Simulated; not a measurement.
# O4Ba2Zr, r2SCAN: a self-consistent calculation at fixed positions

Program: an electronic-structure code (development build), plane waves with its own PAW datasets. The cell is strained, with displaced atoms. It was generated, and needn't be a real material.

## Input

Lengths are in Å, energies in eV and positions fractional. Keys for the starting density, mixing and convergence are left out.

```yaml
crystal:
  lattice:
    - [-0.004689, 4.301494, 0.012096]
    - [4.29063, -0.004689, -0.006347]
    - [2.153227, 2.128858, -6.940898]
  atoms:
    - { symbol: O, position: [0.191026, 0.156465, 0.669298] }
    - { symbol: O, position: [0.814657, 0.838805, 0.338851] }
    - { symbol: Ba, position: [0.396518, 0.386933, 0.25382] }
    - { symbol: Ba, position: [0.644012, 0.662362, 0.735356] }
    - { symbol: Zr, position: [0.013259, 0.059194, 0.015616] }
    - { symbol: O, position: [0.509548, 0.984003, 0.975123] }
    - { symbol: O, position: [0.988848, 0.501904, 0.99964] }
kpoints:
  mp_grid: { grid: [5, 5, 3], shift: [0.0, 0.5, 0.0] }
magnetization:
  spin_polarized: false
scf:
  occupations: { method: fermi_dirac }
  lower_state_search: "off"
hamiltonian:
  pseudopotentials: { kind: paw }
  xc: r2scan
basis:
  ecutwfc: 500
```

## Result

- Free energy: -18409.2537 eV per cell, -2629.8934 eV per atom (its zero depends on the PAW datasets)
- Energy extrapolated to zero smearing: -18409.2537 eV per cell
- Valence electrons: 56
- k-points at the start of the run: 38
- Spin: not polarised

Electrons near each atom are the smooth valence density's integral over a sphere (radii in Å: O 0.95, Ba 1.40, Zr 1.40). The spheres may overlap, only waves up to 11 Å⁻¹ are summed, and the values aren't ionic charges.

| Atom | Electrons |
|---|---|
| O 1 | 5.54 |
| O 2 | 5.57 |
| Ba 3 | 7.37 |
| Ba 4 | 7.38 |
| Zr 5 | 10.31 |
| O 6 | 5.73 |
| O 7 | 5.81 |

Long-wave Fourier components of the smooth valence density, as the integral over the cell of the density times exp(-iG·r), in electrons:

| h k l | d, Å | Re | Im |
|---|---|---|---|
| 0 0 1 | 6.944 | 14.6 | 0.17 |
| 1 0 0 | 4.115 | 4.16 | 0.94 |
| 0 1 1 | 4.103 | 3.87 | -1.22 |
| 1 0 1 | 4.102 | 7.06 | -1.14 |
| 0 1 0 | 4.096 | 6.15 | -1.09 |
| 0 0 2 | 3.472 | 2.74 | -0.20 |
| 1 0 -1 | 3.160 | 2.31 | 0.49 |
| 0 1 2 | 3.151 | 0.76 | -1.55 |
| 1 0 2 | 3.142 | 2.48 | -2.26 |
| 0 1 -1 | 3.142 | 2.25 | -3.33 |
| 1 -1 0 | 3.041 | 12.6 | 1.96 |
| 1 1 1 | 3.034 | 12.0 | -6.31 |
| 1 -1 -1 | 2.792 | -9.07 | 3.08 |
| 1 1 0 | 2.783 | -9.22 | -2.73 |

This state isn't known to be the ground state.
